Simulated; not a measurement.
# SrCoBeSi, a composed functional: a self-consistent calculation at fixed positions

Program: an electronic-structure code (development build), plane waves with its own PAW datasets. The cell is a known structure type with other elements put in, at an estimated volume. It was generated, and needn't be a real material.

## Input

Lengths are in Å, energies in eV and positions fractional. Keys for the starting density, mixing and convergence are left out.

```yaml
crystal:
  lattice:
    - [2.052622, 3.555245, 0.0]
    - [-2.052622, 3.555245, 0.0]
    - [0.0, 0.0, 4.903532]
  atoms:
    - { symbol: Sr, position: [0.0, 0.0, 0.0], spin: 0.0 }
    - { symbol: Co, position: [0.6667, 0.6666, 0.5494], spin: 3.0 }
    - { symbol: Be, position: [0.6667, 0.6666, 0.9031], spin: 0.0 }
    - { symbol: Si, position: [0.3333, 0.3334, 0.4444], spin: 0.0 }
kpoints:
  mp_grid: { grid: [5, 5, 4], shift: [0, 0, 0] }
magnetization:
  spin_polarized: true
scf:
  occupations: { method: fermi_dirac, width: 0.028 }
hamiltonian:
  pseudopotentials: { kind: paw }
  xc: { preset: r2scan0, exx: 0.219 }
basis:
  ecutwfc: 500
```

## Result

- Free energy: -9412.6097 eV per cell, -2353.1524 eV per atom (its zero depends on the PAW datasets)
- Energy extrapolated to zero smearing: -9412.6096 eV per cell
- Valence electrons: 33
- k-points at the start of the run: 33
- Spin: collinear
- Total spin moment of the cell: about 1.3 μB

Electrons near each atom are the smooth valence density's integral over a sphere (radii in Å: Sr 1.40, Co 1.39, Be 1.31, Si 1.40). The spheres may overlap, only waves up to 11 Å⁻¹ are summed, and the values aren't ionic charges. The spin moments are the program's own, from other spheres that don't overlap.

| Atom | Electrons | Spin moment, μB |
|---|---|---|
| Sr 1 | 8.30 | -0.05 |
| Co 2 | 16.80 | 1.59 |
| Be 3 | 2.86 | -0.09 |
| Si 4 | 3.23 | -0.05 |

Long-wave Fourier components of the smooth valence density, as its integral over the cell times exp(-iG·r), in electrons:

| h k l | d, Å | Re | Im |
|---|---|---|---|
| 0 0 1 | 4.904 | -8.48 | 4.57 |
| 0 1 0 | 3.555 | -2.50 | 11.1 |
| 1 0 0 | 3.555 | -2.49 | 11.1 |
| 1 1 0 | 3.555 | -2.49 | -11.1 |
| 0 1 1 | 2.878 | 6.60 | -10.9 |
| 0 1 -1 | 2.878 | 14.3 | -7.15 |
| 1 0 1 | 2.878 | 6.59 | -10.9 |
| 1 0 -1 | 2.878 | 14.3 | -7.15 |
| 1 1 1 | 2.878 | 14.3 | 7.15 |
| 1 1 -1 | 2.878 | 6.59 | 10.9 |
| 0 0 2 | 2.452 | 12.7 | -6.07 |
| 1 -1 0 | 2.053 | 12.3 | -0.01 |
| 1 2 0 | 2.053 | 12.3 | 0.01 |
| 2 1 0 | 2.053 | 12.3 | 0.00 |

This state isn't known to be the ground state.
